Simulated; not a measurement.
# Be2Li2P2, a composed functional: a self-consistent calculation at fixed positions

Program: an electronic-structure code (development build), plane waves with its own PAW datasets. The cell matches entry 9008325 of the Crystallography Open Database, at 0.982 times its volume per atom.

## Input

Lengths are in Å, energies in eV and positions fractional. Keys for the starting density, mixing and convergence are left out.

```yaml
crystal:
  lattice:
    - [3.59554, 0.0, 0.0]
    - [0.0, 3.59554, 0.0]
    - [0.0, 0.0, 5.996212]
  atoms:
    - { symbol: Be, position: [0.0, 0.0, 0.0] }
    - { symbol: Be, position: [0.5, 0.5, 0.0] }
    - { symbol: Li, position: [0.5, 0.0, 0.659] }
    - { symbol: Li, position: [0.0, 0.5, 0.341] }
    - { symbol: P, position: [0.5, 0.0, 0.219] }
    - { symbol: P, position: [0.0, 0.5, 0.781] }
kpoints:
  mp_grid: { grid: [5, 5, 3], shift: [0.5, 0.5, 0.0] }
magnetization:
  spin_polarized: false
scf:
  occupations: { method: fermi_dirac }
  lower_state_search: "off"
hamiltonian:
  pseudopotentials: { kind: paw }
  xc: { exchange: r2scan, correlation: pbe }
basis:
  ecutwfc: 500
```

## Result

- Free energy: -2119.9261 eV per cell, -353.3210 eV per atom (its zero depends on the PAW datasets)
- Energy extrapolated to zero smearing: -2119.9261 eV per cell
- Valence electrons: 20
- k-points at the start of the run: 12
- Spin: not polarised

Electrons near each atom are the smooth valence density's integral over a sphere (radii in Å: Be 1.31, Li 1.40, P 1.39). The spheres may overlap, only waves up to 11 Å⁻¹ are summed, and the values aren't ionic charges.

| Atom | Electrons |
|---|---|
| Be 1 | 2.24 |
| Be 2 | 2.24 |
| Li 3 | 2.77 |
| Li 4 | 2.77 |
| P 5 | 4.84 |
| P 6 | 4.84 |

Long-wave Fourier components of the smooth valence density, as its integral over the cell times exp(-iG·r), in electrons:

| h k l | d, Å | Re | Im |
|---|---|---|---|
| 0 0 1 | 5.996 | 1.71 | 0.00 |
| 0 1 1 | 3.084 | 0.00 | -0.77 |
| 0 1 -1 | 3.084 | 0.00 | 0.77 |
| 1 0 1 | 3.084 | 0.00 | 0.77 |
| 1 0 -1 | 3.084 | 0.00 | -0.77 |
| 0 0 2 | 2.998 | -3.84 | 0.00 |
| 1 1 0 | 2.542 | -5.05 | 0.00 |
| 1 -1 0 | 2.542 | -5.05 | 0.00 |
| 1 1 1 | 2.341 | 1.87 | 0.00 |
| 1 1 -1 | 2.341 | 1.87 | 0.00 |
| 1 -1 1 | 2.341 | 1.87 | 0.00 |
| 1 -1 -1 | 2.341 | 1.87 | 0.00 |
| 0 1 2 | 2.303 | 0.00 | -3.57 |
| 0 1 -2 | 2.303 | 0.00 | 3.57 |

This state isn't known to be the ground state.
